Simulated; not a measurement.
# Ni5Tb, a composed functional: a self-consistent calculation at fixed positions

Program: an electronic-structure code (development build), plane waves with its own PAW datasets. The cell matches entry 1523789 of the Crystallography Open Database, at 1.037 times its volume per atom.

## Input

Lengths are in Å, energies in eV and positions fractional. Keys for the starting density, mixing and convergence are left out.

```yaml
crystal:
  lattice:
    - [4.95381922, 0.0, 0.0]
    - [-2.47690961, 4.29013499, 0.0]
    - [0.0, 0.0, 4.01447631]
  atoms:
    - { symbol: Ni, position: [0.5, 0.0, 0.5] }
    - { symbol: Ni, position: [0.5, 0.5, 0.5] }
    - { symbol: Ni, position: [0.0, 0.5, 0.5] }
    - { symbol: Ni, position: [0.3333, 0.6667, 0.0] }
    - { symbol: Ni, position: [0.6666, 0.3333, 0.0] }
    - { symbol: Tb, position: [0.0, 0.0, 0.0] }
kpoints:
  mp_grid: { grid: [4, 4, 5], shift: [0.0, 0.0, 0.0] }
magnetization:
  spin_polarized: false
scf:
  occupations: { method: fermi_dirac, width: 0.0301 }
  lower_state_search: "off"
hamiltonian:
  pseudopotentials: { kind: paw }
  xc:
    exchange: { pbe: { weight: 1.0, kappa: 1.249, mu: 0.1645 } }
    correlation: pbe
basis:
  ecutwfc: 420
```

## Result

- Free energy: -38974.1766 eV per cell, -6495.6961 eV per atom (its zero depends on the PAW datasets)
- Energy extrapolated to zero smearing: -38974.0759 eV per cell
- Valence electrons: 109
- k-points at the start of the run: 21
- Spin: not polarised

Electrons near each atom are the smooth valence density's integral over a sphere (radii in Å: Ni 1.38, Tb 1.40). The spheres may overlap, only waves up to 11 Å⁻¹ are summed, and the values aren't ionic charges.

| Atom | Electrons |
|---|---|
| Ni 1 | 17.78 |
| Ni 2 | 17.78 |
| Ni 3 | 17.78 |
| Ni 4 | 17.78 |
| Ni 5 | 17.78 |
| Tb 6 | 16.87 |

Long-wave Fourier components of the smooth valence density, as its integral over the cell times exp(-iG·r), in electrons:

| h k l | d, Å | Re | Im |
|---|---|---|---|
| 0 1 0 | 4.290 | -16.6 | 0.00 |
| 1 0 0 | 4.290 | -16.6 | 0.00 |
| 1 -1 0 | 4.290 | -16.6 | 0.00 |
| 0 0 1 | 4.014 | -1.18 | 0.00 |
| 0 1 1 | 2.931 | 11.4 | 0.00 |
| 0 1 -1 | 2.931 | 11.4 | 0.00 |
| 1 0 1 | 2.931 | 11.4 | 0.00 |
| 1 0 -1 | 2.931 | 11.4 | 0.00 |
| 1 -1 1 | 2.931 | 11.4 | 0.00 |
| 1 -1 -1 | 2.931 | 11.4 | 0.00 |
| 1 1 0 | 2.477 | 22.0 | 0.01 |
| 1 -2 0 | 2.477 | 22.0 | 0.01 |
| 2 -1 0 | 2.477 | 22.0 | 0.02 |
| 0 2 0 | 2.145 | 30.4 | 0.00 |

This state isn't known to be the ground state.
